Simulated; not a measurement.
# Rb3Se6Sn2, PBE: a self-consistent calculation at fixed positions

Program: an electronic-structure code (development build), plane waves with its own PAW datasets. The cell is a crystal's, with a point defect. It was generated, and needn't be a real material.

## Input

Lengths are in Å, energies in eV and positions fractional. Keys for the starting density, mixing and convergence are left out.

```yaml
crystal:
  lattice:
    - [-0.002049, 7.071496, -0.00301]
    - [6.879367, -3.537742, 0.004239]
    - [-1.292681, 3.539598, -8.166976]
  atoms:
    - { symbol: Rb, position: [0.190542, 0.552705, 0.172299] }
    - { symbol: Se, position: [0.102051, 0.824712, 0.590701] }
    - { symbol: Se, position: [0.879886, 0.16533, 0.39056] }
    - { symbol: Sn, position: [0.146871, 0.080185, 0.805921] }
    - { symbol: Sn, position: [0.875726, 0.954718, 0.200086] }
    - { symbol: Se, position: [0.266685, 0.981759, 0.016218] }
    - { symbol: Se, position: [0.718742, 0.010447, 0.005591] }
    - { symbol: Rb, position: [0.580748, 0.77684, 0.62775] }
    - { symbol: Rb, position: [0.387275, 0.175155, 0.370541] }
    - { symbol: Se, position: [0.284361, 0.360831, 0.784063] }
    - { symbol: Se, position: [0.706642, 0.640071, 0.216222] }
kpoints:
  mp_grid: { grid: [3, 3, 3], shift: [0.0, 0.5, 0.5] }
magnetization:
  spin_polarized: false
scf:
  occupations: { method: fermi_dirac }
  lower_state_search: "off"
hamiltonian:
  pseudopotentials: { kind: paw }
  xc: pbe
basis:
  ecutwfc: 420
```

## Result

- Free energy: -54664.8035 eV per cell, -4969.5276 eV per atom (its zero depends on the PAW datasets)
- Energy extrapolated to zero smearing: -54664.7195 eV per cell
- Valence electrons: 151
- k-points at the start of the run: 14
- Spin: not polarised

Electrons near each atom are the smooth valence density's integral over a sphere (radii in Å: Rb 1.40, Se 1.40, Sn 1.40). The spheres may overlap, only waves up to 11 Å⁻¹ are summed, and the values aren't ionic charges.

| Atom | Electrons |
|---|---|
| Rb 1 | 7.45 |
| Se 2 | 15.15 |
| Se 3 | 15.73 |
| Sn 4 | 13.00 |
| Sn 5 | 13.25 |
| Se 6 | 15.00 |
| Se 7 | 14.97 |
| Rb 8 | 7.46 |
| Rb 9 | 7.47 |
| Se 10 | 15.71 |
| Se 11 | 15.28 |

Long-wave Fourier components of the smooth valence density, as its integral over the cell times exp(-iG·r), in electrons:

| h k l | d, Å | Re | Im |
|---|---|---|---|
| 0 0 1 | 8.165 | 13.2 | -10.6 |
| 0 1 0 | 6.793 | 44.5 | 1.88 |
| 1 -1 1 | 6.005 | 13.5 | 9.34 |
| 1 0 0 | 6.000 | 17.4 | -7.86 |
| 1 0 1 | 5.719 | 32.6 | -6.82 |
| 1 -1 0 | 5.718 | 33.6 | 6.34 |
| 0 1 -1 | 5.678 | 6.26 | -1.01 |
| 0 1 1 | 4.861 | 21.2 | -0.95 |
| 1 -1 2 | 4.269 | -52.0 | -3.37 |
| 1 0 -1 | 4.265 | -48.4 | -0.10 |
| 0 0 2 | 4.082 | -9.59 | -6.59 |
| 1 0 2 | 3.973 | 1.03 | 1.28 |
| 1 -1 -1 | 3.970 | -2.72 | -1.27 |
| 1 -2 1 | 3.829 | -0.67 | -1.47 |

This state isn't known to be the ground state.
